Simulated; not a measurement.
# Li2OAl, r2SCAN: a self-consistent calculation at fixed positions

Program: an electronic-structure code (development build), plane waves with its own PAW datasets. The cell is a known structure type with other elements put in, then strained and with its atoms displaced. It was generated, and needn't be a real material.

## Input

Lengths are in Å, energies in eV and positions fractional. Keys for the starting density, mixing and convergence are left out.

```yaml
crystal:
  lattice:
    - [0.000352, 2.895018, 2.859984]
    - [2.883884, -0.006212, 2.866548]
    - [2.892742, 2.91044, -0.01507]
  atoms:
    - { symbol: Li, position: [0.475656, 0.594359, 0.417397] }
    - { symbol: O, position: [0.818895, 0.709874, 0.777573] }
    - { symbol: Al, position: [0.977023, 0.006124, 0.966472] }
    - { symbol: Li, position: [0.241907, 0.246527, 0.221593] }
kpoints:
  mp_grid: { grid: [5, 5, 5], shift: [0.0, 0.0, 0.5] }
magnetization:
  spin_polarized: false
scf:
  occupations: { method: methfessel_paxton, width: 0.019 }
  lower_state_search: "off"
hamiltonian:
  pseudopotentials: { kind: paw }
  xc: r2scan
basis:
  ecutwfc: 500
```

## Result

- Free energy: -1517.1726 eV per cell, -379.2932 eV per atom (its zero depends on the PAW datasets)
- Energy extrapolated to zero smearing: -1517.1726 eV per cell
- Valence electrons: 15
- k-points at the start of the run: 63
- Spin: not polarised

Electrons near each atom are the smooth valence density's integral over a sphere (radii in Å: Li 1.40, O 0.95, Al 1.40). The spheres may overlap, only waves up to 11 Å⁻¹ are summed, and the values aren't ionic charges.

| Atom | Electrons |
|---|---|
| Li 1 | 2.92 |
| O 2 | 5.51 |
| Al 3 | 2.05 |
| Li 4 | 3.01 |

Long-wave Fourier components of the smooth valence density, as its integral over the cell times exp(-iG·r), in electrons:

| h k l | d, Å | Re | Im |
|---|---|---|---|
| 0 0 1 | 3.350 | 0.17 | 1.89 |
| 0 1 0 | 3.336 | -1.95 | 3.79 |
| 1 1 1 | 3.327 | -3.28 | -2.56 |
| 1 0 0 | 3.326 | 0.81 | 2.12 |
| 1 0 1 | 2.906 | -3.53 | 3.44 |
| 0 1 1 | 2.888 | -3.97 | -0.77 |
| 1 1 0 | 2.871 | -4.11 | -0.04 |
| 1 1 2 | 2.052 | 5.17 | -0.15 |
| 0 1 -1 | 2.050 | 4.84 | -0.28 |
| 1 -1 0 | 2.045 | 4.85 | -0.89 |
| 1 0 -1 | 2.039 | 5.68 | -1.49 |
| 2 1 1 | 2.035 | 4.90 | -1.43 |
| 1 2 1 | 2.033 | 5.70 | -0.68 |
| 1 0 2 | 1.755 | -2.84 | -1.81 |

This state isn't known to be the ground state.
